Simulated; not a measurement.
# Cs2Hg2F6, PBE: a self-consistent calculation at fixed positions

Program: an electronic-structure code (development build), plane waves with its own PAW datasets. The cell is strained, with displaced atoms. It was generated, and needn't be a real material.

## Input

Lengths are in Å, energies in eV and positions fractional. Keys for the starting density, mixing and convergence are left out.

```yaml
crystal:
  lattice:
    - [4.657034, -0.086684, -4.668934]
    - [-0.068754, 4.647056, 0.017931]
    - [4.626656, -0.050823, 4.638556]
  atoms:
    - { symbol: Cs, position: [0.003926, 0.00497, 0.007567] }
    - { symbol: Cs, position: [0.508044, 0.020945, 0.487538] }
    - { symbol: Hg, position: [0.972785, 0.49262, 0.510643] }
    - { symbol: Hg, position: [0.506062, 0.494089, 0.011398] }
    - { symbol: F, position: [0.256461, 0.489144, 0.742479] }
    - { symbol: F, position: [0.755463, 0.511337, 0.248962] }
    - { symbol: F, position: [0.0095, 0.988455, 0.50254] }
    - { symbol: F, position: [0.499203, 0.983176, 0.015313] }
    - { symbol: F, position: [0.219292, 0.473604, 0.2654] }
    - { symbol: F, position: [0.753455, 0.475912, 0.767238] }
kpoints:
  mp_grid: { grid: [3, 4, 3], shift: [0.5, 0.0, 0.5] }
magnetization:
  spin_polarized: false
scf:
  occupations: { method: fermi_dirac }
  lower_state_search: "off"
hamiltonian:
  pseudopotentials: { kind: paw }
  xc: pbe
basis:
  ecutwfc: 420
```

## Result

- Free energy: -43821.5446 eV per cell, -4382.1545 eV per atom (its zero depends on the PAW datasets)
- Energy extrapolated to zero smearing: -43821.5441 eV per cell
- Valence electrons: 100
- k-points at the start of the run: 19
- Spin: not polarised

Electrons near each atom are the smooth valence density's integral over a sphere (radii in Å: Cs 1.40, Hg 1.40, F 0.96). The spheres may overlap, only waves up to 11 Å⁻¹ are summed, and the values aren't ionic charges.

| Atom | Electrons |
|---|---|
| Cs 1 | 6.69 |
| Cs 2 | 6.69 |
| Hg 3 | 18.38 |
| Hg 4 | 18.32 |
| F 5 | 6.62 |
| F 6 | 6.66 |
| F 7 | 6.64 |
| F 8 | 6.64 |
| F 9 | 6.64 |
| F 10 | 6.66 |

Long-wave Fourier components of the smooth valence density, as the integral over the cell of the density times exp(-iG·r), in electrons:

| h k l | d, Å | Re | Im |
|---|---|---|---|
| 1 0 0 | 6.593 | 1.20 | 3.48 |
| 0 0 1 | 6.551 | -0.24 | -1.50 |
| 1 0 -1 | 4.654 | -33.7 | -2.02 |
| 0 1 0 | 4.645 | -33.8 | -3.10 |
| 1 0 1 | 4.640 | -33.6 | 1.00 |
| 1 -1 0 | 3.845 | -0.24 | -3.33 |
| 0 1 -1 | 3.817 | -0.61 | 1.77 |
| 0 1 1 | 3.762 | 0.94 | -0.18 |
| 1 1 0 | 3.751 | -1.69 | -3.43 |
| 1 -1 1 | 3.333 | 22.3 | -0.68 |
| 1 -1 -1 | 3.300 | 22.1 | 2.34 |
| 2 0 0 | 3.296 | 21.9 | 1.26 |
| 0 0 2 | 3.275 | 22.0 | -3.03 |
| 1 1 -1 | 3.275 | 22.3 | -2.25 |

This state isn't known to be the ground state.
